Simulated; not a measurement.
# F6Rb2Th, PBE: a self-consistent calculation at fixed positions

Program: an electronic-structure code (development build), plane waves with its own PAW datasets. The cell matches entry 2310863 of the Crystallography Open Database, at 1.034 times its volume per atom.

## Input

Lengths are in Å, energies in eV and positions fractional. Keys for the starting density, mixing and convergence are left out.

```yaml
crystal:
  lattice:
    - [3.463424, 5.998822, 0.0]
    - [-3.463424, 5.998822, 0.0]
    - [0.0, 0.0, 3.872967]
  atoms:
    - { symbol: F, position: [0.22, 0.78, 0.5] }
    - { symbol: F, position: [0.78, 0.0, 0.5] }
    - { symbol: F, position: [0.0, 0.22, 0.5] }
    - { symbol: Rb, position: [0.3333, 0.3334, 0.5] }
    - { symbol: Rb, position: [0.6667, 0.6666, 0.5] }
    - { symbol: F, position: [0.64, 0.36, 0.0] }
    - { symbol: F, position: [0.36, 0.0, 0.0] }
    - { symbol: F, position: [0.0, 0.64, 0.0] }
    - { symbol: Th, position: [0.0, 0.0, 0.0] }
kpoints:
  mp_grid: { grid: [3, 3, 5], shift: [0.0, 0.0, 0.0] }
magnetization:
  spin_polarized: false
scf:
  occupations: { method: fermi_dirac }
  lower_state_search: "off"
hamiltonian:
  pseudopotentials: { kind: paw }
  xc: pbe
basis:
  ecutwfc: 420
```

## Result

- Free energy: -24633.6783 eV per cell, -2737.0754 eV per atom (its zero depends on the PAW datasets)
- Energy extrapolated to zero smearing: -24633.6783 eV per cell
- Valence electrons: 72
- k-points at the start of the run: 12
- Spin: not polarised

Electrons near each atom are the smooth valence density's integral over a sphere (radii in Å: F 0.96, Rb 1.40, Th 1.40). The spheres may overlap, only waves up to 11 Å⁻¹ are summed, and the values aren't ionic charges.

| Atom | Electrons |
|---|---|
| F 1 | 6.71 |
| F 2 | 6.71 |
| F 3 | 6.71 |
| Rb 4 | 7.48 |
| Rb 5 | 7.48 |
| F 6 | 6.67 |
| F 7 | 6.67 |
| F 8 | 6.67 |
| Th 9 | 8.33 |

Long-wave Fourier components of the smooth valence density, as its integral over the cell times exp(-iG·r), in electrons:

| h k l | d, Å | Re | Im |
|---|---|---|---|
| 0 1 0 | 5.999 | 8.62 | 0.00 |
| 1 1 0 | 5.999 | 8.63 | 0.00 |
| 1 0 0 | 5.999 | 8.63 | 0.00 |
| 0 0 1 | 3.873 | -5.27 | 0.00 |
| 1 -1 0 | 3.463 | 2.84 | -5.68 |
| 1 2 0 | 3.463 | 2.84 | -5.68 |
| 2 1 0 | 3.463 | 2.84 | 5.68 |
| 0 1 1 | 3.254 | -0.45 | 0.00 |
| 0 1 -1 | 3.254 | -0.45 | 0.00 |
| 1 1 1 | 3.254 | -0.46 | 0.00 |
| 1 1 -1 | 3.254 | -0.46 | 0.00 |
| 1 0 1 | 3.254 | -0.46 | 0.00 |
| 1 0 -1 | 3.254 | -0.46 | 0.00 |
| 0 2 0 | 2.999 | -1.62 | 0.00 |

This state isn't known to be the ground state.
